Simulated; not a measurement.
# Se2Cr2, PBEsol: a self-consistent calculation at fixed positions

Program: an electronic-structure code (development build), plane waves with its own PAW datasets. The cell is a known structure type with other elements put in, at an estimated volume. It was generated, and needn't be a real material.

## Input

Lengths are in Å, energies in eV and positions fractional. Keys for the starting density, mixing and convergence are left out.

```yaml
crystal:
  lattice:
    - [1.75824, 3.045361, 0.0]
    - [-1.75824, 3.045361, 0.0]
    - [0.0, 0.0, 5.896868]
  atoms:
    - { symbol: Se, position: [0.0, 0.0, 0.0] }
    - { symbol: Se, position: [0.0, 0.0, 0.5] }
    - { symbol: Cr, position: [0.3333, 0.3334, 0.25], spin: 2.08, spin_axis: [0.50142, 0.09567, 0.8599] }
    - { symbol: Cr, position: [0.6666, 0.6667, 0.75], spin: 2.08, spin_axis: [0.10772, 0.14352, -0.98377] }
kpoints:
  mp_grid: { grid: [6, 6, 3], shift: [0.0, 0.0, 0.0] }
magnetization:
  noncollinear: true
  spin_orbit: false
scf:
  occupations: { method: gaussian, width: 0.0675 }
hamiltonian:
  pseudopotentials: { kind: paw }
  xc: pbesol
basis:
  ecutwfc: 420
```

## Result

The moments were held by a constraint that the input above leaves out: spin_locking {"lock_directions": true}.

- Free energy: -17545.8275 eV per cell, -4386.4569 eV per atom (its zero depends on the PAW datasets)
- Energy extrapolated to zero smearing: -17545.8212 eV per cell
- Valence electrons: 60
- k-points at the start of the run: 26
- Spin: spinor wavefunctions
- Total spin moment of the cell: about (1.9, 0.8, -0.4) μB

Electrons near each atom are the smooth valence density's integral over a sphere (radii in Å: Se 1.40, Cr 1.40). The spheres may overlap, only waves up to 11 Å⁻¹ are summed, and the values aren't ionic charges. The spin moments are the program's own, under a smooth weight round each atom that overlaps its neighbours', so an atom can show some of a neighbour's spin and they needn't add up to the total.

| Atom | Electrons | Spin moment (x, y, z), μB |
|---|---|---|
| Se 1 | 15.38 | 0.03, 0.01, -0.01 |
| Se 2 | 15.38 | 0.03, 0.01, -0.01 |
| Cr 3 | 13.47 | 1.35, 0.26, 2.29 |
| Cr 4 | 13.47 | 0.30, 0.39, -2.63 |

Long-wave Fourier components of the smooth valence density, as its integral over the cell times exp(-iG·r), in electrons:

| h k l | d, Å | Re | Im |
|---|---|---|---|
| 0 1 0 | 3.045 | 12.5 | 0.00 |
| 1 0 0 | 3.045 | 12.5 | 0.00 |
| 1 1 0 | 3.045 | 12.5 | 0.00 |
| 0 0 2 | 2.948 | 2.91 | 0.00 |
| 0 1 1 | 2.706 | -15.2 | 0.00 |
| 0 1 -1 | 2.706 | 15.2 | 0.00 |
| 1 0 1 | 2.706 | -15.2 | 0.00 |
| 1 0 -1 | 2.706 | 15.2 | 0.00 |
| 1 1 1 | 2.706 | 15.2 | 0.00 |
| 1 1 -1 | 2.706 | -15.2 | 0.00 |
| 0 1 2 | 2.118 | 23.6 | 0.00 |
| 0 1 -2 | 2.118 | 23.6 | 0.00 |
| 1 0 2 | 2.118 | 23.6 | 0.00 |
| 1 0 -2 | 2.118 | 23.6 | 0.00 |
